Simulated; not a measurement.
# S4Br4As4, r2SCAN: a self-consistent calculation at fixed positions

Program: an electronic-structure code (development build), plane waves with its own PAW datasets. The cell is a known structure type with other elements put in, then strained and with its atoms displaced. It was generated, and needn't be a real material.

## Input

Lengths are in Å, energies in eV and positions fractional. Keys for the starting density, mixing and convergence are left out.

```yaml
crystal:
  lattice:
    - [8.140968, 0.000117, -0.000305]
    - [5.5e-05, 3.858288, 0.000118]
    - [-0.607976, 0.000266, 8.98204]
  atoms:
    - { symbol: S, position: [0.084984, 0.039454, 0.186645] }
    - { symbol: S, position: [0.39167, 0.526696, 0.310247] }
    - { symbol: S, position: [0.908796, 0.965959, 0.836406] }
    - { symbol: S, position: [0.607965, 0.471818, 0.674761] }
    - { symbol: Br, position: [0.269649, 0.479603, 0.93747] }
    - { symbol: Br, position: [0.221359, 0.039378, 0.575435] }
    - { symbol: Br, position: [0.721149, 0.529237, 0.078044] }
    - { symbol: Br, position: [0.782005, 0.051073, 0.409596] }
    - { symbol: As, position: [0.355997, 0.135705, 0.144318] }
    - { symbol: As, position: [0.160139, 0.648367, 0.346371] }
    - { symbol: As, position: [0.647436, 0.837627, 0.854376] }
    - { symbol: As, position: [0.857412, 0.394732, 0.661783] }
kpoints:
  mp_grid: { grid: [3, 5, 2], shift: [0.5, 0.5, 0.5] }
magnetization:
  spin_polarized: false
scf:
  occupations: { method: fermi_dirac }
  lower_state_search: "off"
hamiltonian:
  pseudopotentials: { kind: paw }
  xc: r2scan
basis:
  ecutwfc: 500
```

## Result

- Free energy: -34254.3756 eV per cell, -2854.5313 eV per atom (its zero depends on the PAW datasets)
- Energy extrapolated to zero smearing: -34254.3756 eV per cell
- Valence electrons: 112
- k-points at the start of the run: 15
- Spin: not polarised

Electrons near each atom are the smooth valence density's integral over a sphere (radii in Å: S 1.32, Br 1.40, As 1.40). The spheres may overlap, only waves up to 11 Å⁻¹ are summed, and the values aren't ionic charges.

| Atom | Electrons |
|---|---|
| S 1 | 5.47 |
| S 2 | 5.80 |
| S 3 | 5.42 |
| S 4 | 5.64 |
| Br 5 | 6.13 |
| Br 6 | 6.06 |
| Br 7 | 6.10 |
| Br 8 | 6.02 |
| As 9 | 14.26 |
| As 10 | 14.52 |
| As 11 | 14.29 |
| As 12 | 14.18 |

Long-wave Fourier components of the smooth valence density, as its integral over the cell times exp(-iG·r), in electrons:

| h k l | d, Å | Re | Im |
|---|---|---|---|
| 0 0 1 | 8.982 | 2.64 | -1.21 |
| 1 0 0 | 8.122 | 0.47 | -0.63 |
| 1 0 -1 | 6.238 | 19.6 | -0.04 |
| 1 0 1 | 5.832 | -48.8 | 2.24 |
| 0 0 2 | 4.491 | -15.0 | 0.56 |
| 2 0 0 | 4.061 | -24.6 | 0.72 |
| 1 0 -2 | 4.048 | -0.76 | -2.18 |
| 0 1 0 | 3.858 | -2.57 | 1.10 |
| 1 0 2 | 3.822 | -2.70 | -0.56 |
| 2 0 -1 | 3.798 | 0.33 | -1.14 |
| 2 0 1 | 3.610 | 1.33 | 2.14 |
| 0 1 1 | 3.545 | 8.13 | -1.82 |
| 0 1 -1 | 3.545 | 10.0 | 4.22 |
| 1 1 0 | 3.485 | -6.33 | -2.67 |

This state isn't known to be the ground state.
